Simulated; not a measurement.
# Rh3YPb, PBE: a self-consistent calculation at fixed positions

Program: an electronic-structure code (development build), plane waves with its own PAW datasets. The cell is a known structure type with other elements put in, at an estimated volume. It was generated, and needn't be a real material.

## Input

Lengths are in Å, energies in eV and positions fractional. Keys for the starting density, mixing and convergence are left out.

```yaml
crystal:
  lattice:
    - [4.487261, 0.0, 0.0]
    - [0.0, 4.487261, 0.0]
    - [0.0, 0.0, 4.487261]
  atoms:
    - { symbol: Rh, position: [0.0, 0.5, 0.5] }
    - { symbol: Rh, position: [0.5, 0.0, 0.5] }
    - { symbol: Rh, position: [0.5, 0.5, 0.0] }
    - { symbol: "Y", position: [0.0, 0.0, 0.0] }
    - { symbol: Pb, position: [0.5, 0.5, 0.5] }
kpoints:
  mp_grid: { grid: [4, 4, 4], shift: [0.0, 0.0, 0.0] }
magnetization:
  spin_polarized: false
scf:
  occupations: { method: fermi_dirac, width: 0.0741 }
  lower_state_search: "off"
hamiltonian:
  pseudopotentials: { kind: paw }
  xc: pbe
basis:
  ecutwfc: 420
```

## Result

- Free energy: -34957.1876 eV per cell, -6991.4375 eV per atom (its zero depends on the PAW datasets)
- Energy extrapolated to zero smearing: -34957.1826 eV per cell
- Valence electrons: 76
- k-points at the start of the run: 10
- Spin: not polarised

Electrons near each atom are the smooth valence density's integral over a sphere (radii in Å: Rh 1.40, Y 1.40, Pb 1.40). The spheres may overlap, only waves up to 11 Å⁻¹ are summed, and the values aren't ionic charges.

| Atom | Electrons |
|---|---|
| Rh 1 | 16.78 |
| Rh 2 | 16.78 |
| Rh 3 | 16.78 |
| Y 4 | 8.75 |
| Pb 5 | 13.84 |

Long-wave Fourier components of the smooth valence density, as its integral over the cell times exp(-iG·r), in electrons:

| h k l | d, Å | Re | Im |
|---|---|---|---|
| 0 0 1 | 4.487 | -16.5 | 0.00 |
| 0 1 0 | 4.487 | -16.5 | 0.00 |
| 1 0 0 | 4.487 | -16.5 | 0.00 |
| 0 1 1 | 3.173 | 2.11 | 0.00 |
| 0 1 -1 | 3.173 | 2.11 | 0.00 |
| 1 0 1 | 3.173 | 2.11 | 0.00 |
| 1 0 -1 | 3.173 | 2.11 | 0.00 |
| 1 1 0 | 3.173 | 2.11 | 0.00 |
| 1 -1 0 | 3.173 | 2.11 | 0.00 |
| 1 1 1 | 2.591 | 26.1 | 0.00 |
| 1 1 -1 | 2.591 | 26.1 | 0.00 |
| 1 -1 1 | 2.591 | 26.1 | 0.00 |
| 1 -1 -1 | 2.591 | 26.1 | 0.00 |
| 0 0 2 | 2.244 | 32.4 | 0.00 |

This state isn't known to be the ground state.
